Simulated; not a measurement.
# Y2Ge2K2S8, r2SCAN: a self-consistent calculation at fixed positions

Program: an electronic-structure code (development build), plane waves with its own PAW datasets. The cell is strained, with displaced atoms. It was generated, and needn't be a real material.

## Input

Lengths are in Å, energies in eV and positions fractional. Keys for the starting density, mixing and convergence are left out.

```yaml
crystal:
  lattice:
    - [6.570987, 0.024833, -0.01276]
    - [0.025656, 6.769386, 0.039308]
    - [-2.746933, 0.038141, 8.308564]
  atoms:
    - { symbol: "Y", position: [0.205088, 0.463803, 0.52045] }
    - { symbol: "Y", position: [0.793524, 0.957098, 0.444976] }
    - { symbol: Ge, position: [0.746674, 0.509504, 0.696888] }
    - { symbol: Ge, position: [0.201251, 0.037746, 0.327833] }
    - { symbol: K, position: [0.314354, 0.497377, 0.048119] }
    - { symbol: K, position: [0.683918, 0.001577, 0.902079] }
    - { symbol: S, position: [0.639811, 0.529414, 0.88637] }
    - { symbol: S, position: [0.442139, 0.04943, 0.144454] }
    - { symbol: S, position: [0.025631, 0.762908, 0.69122] }
    - { symbol: S, position: [0.011751, 0.238147, 0.300005] }
    - { symbol: S, position: [0.951363, 0.26154, 0.730781] }
    - { symbol: S, position: [0.036481, 0.73233, 0.317878] }
    - { symbol: S, position: [0.584298, 0.596256, 0.401588] }
    - { symbol: S, position: [0.397566, 0.071632, 0.540001] }
kpoints:
  mp_grid: { grid: [3, 3, 2], shift: [0.0, 0.5, 0.5] }
magnetization:
  spin_polarized: false
scf:
  occupations: { method: fermi_dirac }
  lower_state_search: "off"
hamiltonian:
  pseudopotentials: { kind: paw }
  xc: r2scan
basis:
  ecutwfc: 500
```

## Result

- Free energy: -26670.2741 eV per cell, -1905.0196 eV per atom (its zero depends on the PAW datasets)
- Energy extrapolated to zero smearing: -26670.2741 eV per cell
- Valence electrons: 116
- k-points at the start of the run: 9
- Spin: not polarised

Electrons near each atom are the smooth valence density's integral over a sphere (radii in Å: Y 1.40, Ge 1.40, K 1.40, S 1.32). The spheres may overlap, only waves up to 11 Å⁻¹ are summed, and the values aren't ionic charges.

| Atom | Electrons |
|---|---|
| Y 1 | 8.80 |
| Y 2 | 8.79 |
| Ge 3 | 13.45 |
| Ge 4 | 14.29 |
| K 5 | 7.83 |
| K 6 | 7.82 |
| S 7 | 5.52 |
| S 8 | 5.21 |
| S 9 | 5.36 |
| S 10 | 6.05 |
| S 11 | 5.44 |
| S 12 | 5.47 |
| S 13 | 5.24 |
| S 14 | 5.75 |

Long-wave Fourier components of the smooth valence density, as the integral over the cell of the density times exp(-iG·r), in electrons:

| h k l | d, Å | Re | Im |
|---|---|---|---|
| 0 0 1 | 8.303 | -23.4 | -1.14 |
| 0 1 0 | 6.769 | -0.23 | -1.90 |
| 1 0 0 | 6.235 | 5.62 | 1.32 |
| 1 0 -1 | 5.973 | 12.7 | 5.55 |
| 0 1 1 | 5.277 | -5.48 | -23.5 |
| 0 1 -1 | 5.217 | -1.90 | 20.7 |
| 1 1 0 | 4.611 | -5.57 | -5.41 |
| 1 -1 0 | 4.561 | 9.69 | -4.56 |
| 1 1 -1 | 4.483 | 3.30 | 5.73 |
| 1 -1 -1 | 4.474 | -9.19 | 14.3 |
| 1 0 1 | 4.367 | -38.6 | 2.14 |
| 0 0 2 | 4.151 | -3.70 | 11.1 |
| 1 0 -2 | 4.105 | -11.1 | -11.2 |
| 1 1 1 | 3.693 | 4.77 | 6.20 |

This state isn't known to be the ground state.
